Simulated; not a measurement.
# SmH3, a composed functional: a self-consistent calculation at fixed positions

Program: an electronic-structure code (development build), plane waves with its own PAW datasets. The system is an isolated atom, molecule or cluster in a periodic box.

## Input

Lengths are in Å, energies in eV and positions fractional. Keys for the starting density, mixing and convergence are left out.

```yaml
crystal:
  lattice:
    - [11.335266, 0.0, 0.0]
    - [0.0, 10.900386, 0.0]
    - [0.0, 0.0, 8.406476]
  atoms:
    - { symbol: Sm, position: [0.505243154, 0.545590248, 0.503685194], spin: 5 }
    - { symbol: H, position: [0.335230335, 0.60731072, 0.547976451] }
    - { symbol: H, position: [0.664769665, 0.651395361, 0.541577258] }
    - { symbol: H, position: [0.532534235, 0.348604639, 0.452023549] }
kpoints:
  mp_grid: { grid: [1, 1, 1], shift: [0.0, 0.0, 0.0] }
magnetization:
  spin_polarized: true
scf:
  occupations: { method: fermi_dirac }
hamiltonian:
  pseudopotentials: { kind: paw }
  xc:
    exchange: { pbe: { weight: 1.0, kappa: 0.803, mu: 0.2625 } }
    correlation: pbesol
basis:
  ecutwfc: 420
```

## Result

- Free energy: -8349.6744 eV per cell, -2087.4186 eV per atom (its zero depends on the PAW datasets)
- Energy extrapolated to zero smearing: -8349.5698 eV per cell
- Valence electrons: 19
- k-points at the start of the run: 1
- Spin: collinear
- Total spin moment of the cell: about 5.0 μB

Electrons near each atom are the smooth valence density's integral over a sphere (radii in Å: Sm 1.40, H 0.66). The spheres may overlap, only waves up to 11 Å⁻¹ are summed, and the values aren't ionic charges. The spin moments are the program's own, from other spheres that don't overlap.

| Atom | Electrons | Spin moment, μB |
|---|---|---|
| Sm 1 | 13.63 | 5.15 |
| H 2 | 0.64 | -0.10 |
| H 3 | 0.61 | -0.12 |
| H 4 | 0.61 | -0.11 |

Long-wave Fourier components of the smooth valence density, as its integral over the cell times exp(-iG·r), in electrons:

| h k l | d, Å | Re | Im |
|---|---|---|---|
| 1 0 0 | 11.335 | -16.8 | 0.74 |
| 0 1 0 | 10.900 | -16.1 | 4.81 |
| 0 0 1 | 8.406 | -17.5 | 0.67 |
| 1 1 0 | 7.857 | 14.4 | -4.07 |
| 1 -1 0 | 7.857 | 14.7 | 3.36 |
| 1 0 1 | 6.752 | 15.7 | -0.99 |
| 1 0 -1 | 6.752 | 15.5 | -0.37 |
| 0 1 1 | 6.657 | 14.0 | -5.01 |
| 0 1 -1 | 6.657 | 15.9 | -3.92 |
| 1 1 1 | 5.740 | -12.9 | 4.08 |
| 1 1 -1 | 5.740 | -14.0 | 3.63 |
| 1 -1 1 | 5.740 | -14.5 | -2.78 |
| 1 -1 -1 | 5.740 | -12.9 | -3.55 |
| 2 0 0 | 5.668 | 12.4 | -1.30 |

This state isn't known to be the ground state.
